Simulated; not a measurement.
# SbCuHf, PBEsol with spin-orbit coupling: a self-consistent calculation at fixed positions

Program: an electronic-structure code (development build), plane waves with its own PAW datasets. The cell is a known structure type with other elements put in, then strained and with its atoms displaced. It was generated, and needn't be a real material.

## Input

Lengths are in Å, energies in eV and positions fractional. Keys for the starting density, mixing and convergence are left out.

```yaml
crystal:
  lattice:
    - [2.038272, 3.49748, -0.079442]
    - [-2.000805, 3.475848, -0.03612]
    - [-0.070246, -0.108184, 6.560888]
  atoms:
    - { symbol: Sb, position: [0.326091, 0.348246, 0.230994] }
    - { symbol: Cu, position: [0.315244, 0.338554, 0.641636] }
    - { symbol: Hf, position: [0.989793, 0.01903, 0.985226] }
kpoints:
  mp_grid: { grid: [5, 5, 3], shift: [0.0, 0.0, 0.0] }
magnetization:
  noncollinear: true
  spin_orbit: true
scf:
  occupations: { method: fermi_dirac }
hamiltonian:
  pseudopotentials: { kind: paw_fr }
  xc: pbesol
basis:
  ecutwfc: 420
```

## Result

- Free energy: -28613.5974 eV per cell, -9537.8658 eV per atom (its zero depends on the PAW datasets)
- Energy extrapolated to zero smearing: -28613.5728 eV per cell
- Valence electrons: 60
- k-points at the start of the run: 38
- Spin: spinor wavefunctions, with every site's spin moment under 0.01 μB

Electrons near each atom are the smooth valence density's integral over a sphere (radii in Å: Sb 1.40, Cu 1.40, Hf 1.40). The spheres may overlap, only waves up to 11 Å⁻¹ are summed, and the values aren't ionic charges.

| Atom | Electrons |
|---|---|
| Sb 1 | 13.26 |
| Cu 2 | 18.08 |
| Hf 3 | 23.76 |

Long-wave Fourier components of the smooth valence density, as its integral over the cell times exp(-iG·r), in electrons:

| h k l | d, Å | Re | Im |
|---|---|---|---|
| 0 0 1 | 6.557 | 13.7 | 2.88 |
| 1 0 0 | 3.510 | 8.09 | -21.9 |
| 1 1 0 | 3.485 | 5.46 | 20.5 |
| 0 1 0 | 3.479 | 4.77 | -23.5 |
| 0 0 2 | 3.279 | 5.54 | -13.8 |
| 1 0 -1 | 3.140 | 18.5 | 7.46 |
| 1 1 -1 | 3.120 | 23.7 | -6.80 |
| 0 1 1 | 3.075 | 24.2 | 5.53 |
| 0 1 -1 | 3.071 | 19.0 | 4.10 |
| 1 0 1 | 3.050 | 22.9 | 9.64 |
| 1 1 1 | 3.036 | 20.7 | -8.36 |
| 1 0 -2 | 2.439 | 32.4 | 1.09 |
| 1 1 -2 | 2.428 | 7.18 | -20.0 |
| 0 1 2 | 2.388 | 7.94 | 16.5 |

This state isn't known to be the ground state.
